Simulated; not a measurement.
# MgI2, a composed functional: a self-consistent calculation at fixed positions

Program: an electronic-structure code (development build), plane waves with its own PAW datasets. The cell matches entry 2013551 of the Crystallography Open Database, at 1.017 times its volume per atom.

## Input

Lengths are in Å, energies in eV and positions fractional. Keys for the starting density, mixing and convergence are left out.

```yaml
crystal:
  lattice:
    - [4.177146, 0.0, 0.0]
    - [-2.088573, 3.617515, 0.0]
    - [0.0, 0.0, 6.900734]
  atoms:
    - { symbol: Mg, position: [0.0, 0.0, 0.0] }
    - { symbol: I, position: [0.3333, 0.6667, 0.75763] }
    - { symbol: I, position: [0.6667, 0.3333, 0.24237] }
kpoints:
  mp_grid: { grid: [3, 3, 2], shift: [0, 0, 0] }
magnetization:
  spin_polarized: false
scf:
  occupations: { method: fermi_dirac, width: 0.0324 }
hamiltonian:
  pseudopotentials: { kind: paw }
  xc:
    exchange: pbe
    correlation: pbe
    exx: { coeff: 0.288, omega: 0.205 }
basis:
  ecutwfc: 420
```

## Result

The hybrid ran on the mesh above. Its free energy and density were then corrected to a 5×5×3 mesh, by adding the change that a PBE run showed between the two meshes.

- Free energy: -16964.2279 eV per cell, -5654.7426 eV per atom (its zero depends on the PAW datasets)
- Valence electrons: 44
- k-points at the start of the run: 8
- Spin: not polarised

Electrons near each atom are the smooth valence density's integral over a sphere (radii in Å: Mg 1.40, I 1.40). The spheres may overlap, only waves up to 11 Å⁻¹ are summed, and the values aren't ionic charges.

| Atom | Electrons |
|---|---|
| Mg 1 | 8.76 |
| I 2 | 15.14 |
| I 3 | 15.14 |

Long-wave Fourier components of the smooth valence density, as its integral over the cell times exp(-iG·r), in electrons:

| h k l | d, Å | Re | Im |
|---|---|---|---|
| 0 0 1 | 6.901 | 10.5 | 0.00 |
| 1 0 0 | 3.618 | -4.14 | 0.00 |
| 0 1 0 | 3.618 | -4.14 | 0.00 |
| 1 -1 0 | 3.618 | -4.16 | 0.00 |
| 0 0 2 | 3.450 | -15.1 | 0.00 |
| 1 0 1 | 3.204 | 25.2 | 0.00 |
| 1 0 -1 | 3.204 | -11.9 | 0.00 |
| 0 1 1 | 3.204 | -11.9 | 0.00 |
| 0 1 -1 | 3.204 | 25.2 | 0.00 |
| 1 -1 1 | 3.204 | -11.9 | 0.00 |
| 1 -1 -1 | 3.204 | 25.2 | 0.00 |
| 0 1 2 | 2.497 | 13.4 | 0.00 |
| 0 1 -2 | 2.497 | 16.3 | 0.00 |
| 1 0 2 | 2.497 | 16.3 | 0.00 |

This state isn't known to be the ground state.
